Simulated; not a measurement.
# Ba2F2Zn2Sb2, r2SCAN: a self-consistent calculation at fixed positions

Program: an electronic-structure code (development build), plane waves with its own PAW datasets. The cell is a known structure type with other elements put in, at an estimated volume, with no exact symmetry. It was generated, and needn't be a real material.

## Input

Lengths are in Å, energies in eV and positions fractional. Keys for the starting density, mixing and convergence are left out.

```yaml
crystal:
  lattice:
    - [4.52714094, -0.08909052, -0.03466704]
    - [-0.08909052, 4.44999665, 0.05753002]
    - [-0.07638102, 0.1267542, 9.83187338]
  atoms:
    - { symbol: Ba, position: [0.789919, 0.765918, 0.368423] }
    - { symbol: Ba, position: [0.212875, 0.222187, 0.613566] }
    - { symbol: F, position: [0.170917, 0.664663, 0.497695] }
    - { symbol: F, position: [0.727978, 0.253385, 0.54228] }
    - { symbol: Zn, position: [0.228012, 0.677348, 0.988847] }
    - { symbol: Zn, position: [0.695286, 0.271533, 0.968199] }
    - { symbol: Sb, position: [0.317334, 0.360196, 0.162862] }
    - { symbol: Sb, position: [0.732816, 0.711852, 0.850214] }
kpoints:
  mp_grid: { grid: [4, 4, 2], shift: [0.0, 0.5, 0.5] }
magnetization:
  spin_polarized: false
scf:
  occupations: { method: fermi_dirac }
  lower_state_search: "off"
hamiltonian:
  pseudopotentials: { kind: paw }
  xc: r2scan
basis:
  ecutwfc: 500
```

## Result

- Free energy: -33204.4492 eV per cell, -4150.5562 eV per atom (its zero depends on the PAW datasets)
- Energy extrapolated to zero smearing: -33204.4470 eV per cell
- Valence electrons: 88
- k-points at the start of the run: 16
- Spin: not polarised

Electrons near each atom are the smooth valence density's integral over a sphere (radii in Å: Ba 1.40, F 0.96, Zn 1.40, Sb 1.40). The spheres may overlap, only waves up to 11 Å⁻¹ are summed, and the values aren't ionic charges.

| Atom | Electrons |
|---|---|
| Ba 1 | 7.44 |
| Ba 2 | 7.48 |
| F 3 | 6.83 |
| F 4 | 6.78 |
| Zn 5 | 11.49 |
| Zn 6 | 11.42 |
| Sb 7 | 13.38 |
| Sb 8 | 13.41 |

Long-wave Fourier components of the smooth valence density, as its integral over the cell times exp(-iG·r), in electrons:

| h k l | d, Å | Re | Im |
|---|---|---|---|
| 0 0 1 | 9.829 | 12.4 | 3.39 |
| 0 0 2 | 4.914 | 22.6 | 2.97 |
| 1 0 0 | 4.524 | -3.09 | 1.17 |
| 0 1 0 | 4.446 | -17.7 | 0.51 |
| 1 0 -1 | 4.133 | 4.38 | -1.47 |
| 0 1 1 | 4.090 | -14.3 | 5.86 |
| 1 0 1 | 4.087 | -22.2 | 2.48 |
| 0 1 -1 | 4.013 | -2.68 | -1.38 |
| 1 0 -2 | 3.353 | 26.8 | -3.08 |
| 0 1 2 | 3.340 | -28.9 | 1.29 |
| 1 0 2 | 3.304 | -20.9 | 1.14 |
| 0 0 3 | 3.276 | -7.19 | 13.9 |
| 0 1 -2 | 3.256 | 19.4 | -2.53 |
| 1 -1 0 | 3.236 | -1.10 | -1.09 |

This state isn't known to be the ground state.
